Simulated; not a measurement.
# MgSe, PBE: a self-consistent calculation at fixed positions

Program: an electronic-structure code (development build), plane waves with its own PAW datasets. The cell is strained, with displaced atoms. It was generated, and needn't be a real material.

## Input

Lengths are in Å, energies in eV and positions fractional. Keys for the starting density, mixing and convergence are left out.

```yaml
crystal:
  lattice:
    - [-0.023214, 2.680973, 2.624524]
    - [2.721247, -0.020294, 2.621604]
    - [2.767679, 2.724484, -0.066726]
  atoms:
    - { symbol: Mg, position: [0.031686, 0.990588, 0.995682] }
    - { symbol: Se, position: [0.573646, 0.512637, 0.466289] }
kpoints:
  mp_grid: { grid: [6, 6, 6], shift: [0.0, 0.5, 0.5] }
magnetization:
  spin_polarized: false
scf:
  occupations: { method: fermi_dirac }
  lower_state_search: "off"
hamiltonian:
  pseudopotentials: { kind: paw }
  xc: pbe
basis:
  ecutwfc: 420
```

## Result

- Free energy: -7395.2648 eV per cell, -3697.6324 eV per atom (its zero depends on the PAW datasets)
- Energy extrapolated to zero smearing: -7395.2648 eV per cell
- Valence electrons: 26
- k-points at the start of the run: 108
- Spin: not polarised

Electrons near each atom are the smooth valence density's integral over a sphere (radii in Å: Mg 1.40, Se 1.40). The spheres may overlap, only waves up to 11 Å⁻¹ are summed, and the values aren't ionic charges.

| Atom | Electrons |
|---|---|
| Mg 1 | 8.98 |
| Se 2 | 15.24 |

Long-wave Fourier components of the smooth valence density, as its integral over the cell times exp(-iG·r), in electrons:

| h k l | d, Å | Re | Im |
|---|---|---|---|
| 0 0 1 | 3.187 | -3.92 | -2.23 |
| 1 0 0 | 3.119 | -3.02 | 3.63 |
| 0 1 0 | 3.115 | -4.04 | 1.33 |
| 1 1 1 | 3.083 | -3.45 | 2.84 |
| 0 1 1 | 2.755 | 17.0 | 1.94 |
| 1 0 1 | 2.712 | 16.5 | -3.68 |
| 1 1 0 | 2.655 | 15.2 | -6.08 |
| 1 1 2 | 1.941 | 13.1 | -1.37 |
| 1 0 -1 | 1.937 | 11.3 | -5.93 |
| 1 -1 0 | 1.925 | 12.3 | -4.22 |
| 0 1 -1 | 1.920 | 12.7 | -1.95 |
| 1 2 1 | 1.888 | 12.2 | -3.20 |
| 2 1 1 | 1.875 | 10.3 | -6.84 |
| 0 1 2 | 1.673 | -0.94 | -1.59 |

This state isn't known to be the ground state.
